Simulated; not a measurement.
# Mo2Ir6, a composed functional: a self-consistent calculation at fixed positions

Program: an electronic-structure code (development build), plane waves with its own PAW datasets. The cell is a known structure type with other elements put in, at an estimated volume. It was generated, and needn't be a real material.

## Input

Lengths are in Å, energies in eV and positions fractional. Keys for the starting density, mixing and convergence are left out.

```yaml
crystal:
  lattice:
    - [2.752814, 4.768009, 0.0]
    - [-2.752814, 4.768009, 0.0]
    - [0.0, 0.0, 4.389568]
  atoms:
    - { symbol: Mo, position: [0.3333, 0.3334, 0.25] }
    - { symbol: Mo, position: [0.6666, 0.6667, 0.75] }
    - { symbol: Ir, position: [0.833, 0.833, 0.25] }
    - { symbol: Ir, position: [0.167, 0.666, 0.75] }
    - { symbol: Ir, position: [0.334, 0.833, 0.25] }
    - { symbol: Ir, position: [0.167, 0.167, 0.75] }
    - { symbol: Ir, position: [0.833, 0.334, 0.25] }
    - { symbol: Ir, position: [0.666, 0.167, 0.75] }
kpoints:
  mp_grid: { grid: [4, 4, 4], shift: [0.0, 0.0, 0.0] }
magnetization:
  spin_polarized: false
scf:
  occupations: { method: fermi_dirac }
  lower_state_search: "off"
hamiltonian:
  pseudopotentials: { kind: paw }
  xc: { exchange: { b88: 0.49, slater: 0.51 }, correlation: lyp }
basis:
  ecutwfc: 420
```

## Result

- Free energy: -80299.4004 eV per cell, -10037.4251 eV per atom (its zero depends on the PAW datasets)
- Energy extrapolated to zero smearing: -80299.3076 eV per cell
- Valence electrons: 130
- k-points at the start of the run: 21
- Spin: not polarised

Electrons near each atom are the smooth valence density's integral over a sphere (radii in Å: Mo 1.40, Ir 1.40). The spheres may overlap, only waves up to 11 Å⁻¹ are summed, and the values aren't ionic charges.

| Atom | Electrons |
|---|---|
| Mo 1 | 12.90 |
| Mo 2 | 12.90 |
| Ir 3 | 16.25 |
| Ir 4 | 16.25 |
| Ir 5 | 16.25 |
| Ir 6 | 16.25 |
| Ir 7 | 16.25 |
| Ir 8 | 16.25 |

Long-wave Fourier components of the smooth valence density, as its integral over the cell times exp(-iG·r), in electrons:

| h k l | d, Å | Re | Im |
|---|---|---|---|
| 0 1 0 | 4.768 | 2.52 | 0.00 |
| 1 0 0 | 4.768 | 2.52 | 0.00 |
| 1 1 0 | 4.768 | 2.53 | 0.00 |
| 0 1 1 | 3.229 | 4.19 | 0.00 |
| 0 1 -1 | 3.229 | -4.19 | 0.00 |
| 1 0 1 | 3.229 | 4.19 | 0.00 |
| 1 0 -1 | 3.229 | -4.19 | 0.00 |
| 1 1 1 | 3.229 | -4.18 | 0.00 |
| 1 1 -1 | 3.229 | 4.18 | 0.00 |
| 1 -1 0 | 2.753 | -4.19 | 0.01 |
| 1 2 0 | 2.753 | -4.19 | 0.00 |
| 2 1 0 | 2.753 | -4.19 | 0.00 |
| 0 2 0 | 2.384 | -28.3 | 0.00 |
| 2 0 0 | 2.384 | -28.3 | 0.00 |

This state isn't known to be the ground state.
